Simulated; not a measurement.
# Ca2Ni2Ge2H2, PBEsol with spin-orbit coupling: a self-consistent calculation at fixed positions

Program: an electronic-structure code (development build), plane waves with its own PAW datasets. The cell matches entry 4118243 of the Crystallography Open Database, at 0.985 times its volume per atom.

## Input

Lengths are in Å, energies in eV and positions fractional. Keys for the starting density, mixing and convergence are left out.

```yaml
crystal:
  lattice:
    - [3.97888976, 0.0, 0.0]
    - [0.0, 3.97888976, 0.0]
    - [0.0, 0.0, 7.71967288]
  atoms:
    - { symbol: Ca, position: [0.25, 0.25, 0.15473] }
    - { symbol: Ca, position: [0.75, 0.75, 0.84527] }
    - { symbol: Ni, position: [0.75, 0.25, 0.5], spin: 2, spin_axis: [0.0, 0.0, 1.0] }
    - { symbol: Ni, position: [0.25, 0.75, 0.5], spin: 2, spin_axis: [0.0, 0.0, 1.0] }
    - { symbol: Ge, position: [0.25, 0.25, 0.65441] }
    - { symbol: Ge, position: [0.75, 0.75, 0.34559] }
    - { symbol: H, position: [0.75, 0.25, 0.0] }
    - { symbol: H, position: [0.25, 0.75, 0.0] }
kpoints:
  mp_grid: { grid: [5, 5, 3], shift: [0.0, 0.0, 0.0] }
magnetization:
  noncollinear: true
  spin_orbit: true
scf:
  occupations: { method: fermi_dirac, width: 0.0112 }
hamiltonian:
  pseudopotentials: { kind: paw_fr }
  xc: pbesol
basis:
  ecutwfc: 420
```

## Result

- Free energy: -23740.9809 eV per cell, -2967.6226 eV per atom (its zero depends on the PAW datasets)
- Energy extrapolated to zero smearing: -23740.9802 eV per cell
- Valence electrons: 86
- k-points at the start of the run: 12
- Spin: spinor wavefunctions
- Total spin moment of the cell: about (0.0, 0.0, 0.3) μB

Electrons near each atom are the smooth valence density's integral over a sphere (radii in Å: Ca 1.40, Ni 1.38, Ge 1.40, H 0.66). The spheres may overlap, only waves up to 11 Å⁻¹ are summed, and the values aren't ionic charges. The spin moments are the program's own, under a smooth weight round each atom that overlaps its neighbours', so an atom can show some of a neighbour's spin and they needn't add up to the total.

| Atom | Electrons | Spin moment (x, y, z), μB |
|---|---|---|
| Ca 1 | 8.48 | 0.00, 0.00, 0.00 |
| Ca 2 | 8.48 | 0.00, 0.00, 0.00 |
| Ni 3 | 17.85 | 0.00, 0.00, 0.11 |
| Ni 4 | 17.85 | 0.00, 0.00, 0.11 |
| Ge 5 | 13.21 | 0.00, 0.00, 0.01 |
| Ge 6 | 13.21 | 0.00, 0.00, 0.01 |
| H 7 | 0.64 | 0.00, 0.00, 0.00 |
| H 8 | 0.64 | 0.00, 0.00, 0.00 |

Long-wave Fourier components of the smooth valence density, as its integral over the cell times exp(-iG·r), in electrons:

| h k l | d, Å | Re | Im |
|---|---|---|---|
| 0 0 1 | 7.720 | -37.1 | 0.00 |
| 0 0 2 | 3.860 | 19.0 | 0.00 |
| 0 1 1 | 3.537 | 6.89 | 0.00 |
| 0 1 -1 | 3.537 | -6.89 | 0.00 |
| 1 0 1 | 3.537 | 6.89 | 0.00 |
| 1 0 -1 | 3.537 | -6.89 | 0.00 |
| 1 1 0 | 2.813 | -1.40 | 0.00 |
| 1 -1 0 | 2.813 | 1.40 | 0.00 |
| 0 1 2 | 2.770 | -26.9 | 0.00 |
| 0 1 -2 | 2.770 | 26.9 | 0.00 |
| 1 0 2 | 2.770 | -26.9 | 0.00 |
| 1 0 -2 | 2.770 | 26.9 | 0.00 |
| 1 1 1 | 2.643 | -19.6 | 0.00 |
| 1 1 -1 | 2.643 | -19.6 | 0.00 |

This state isn't known to be the ground state.
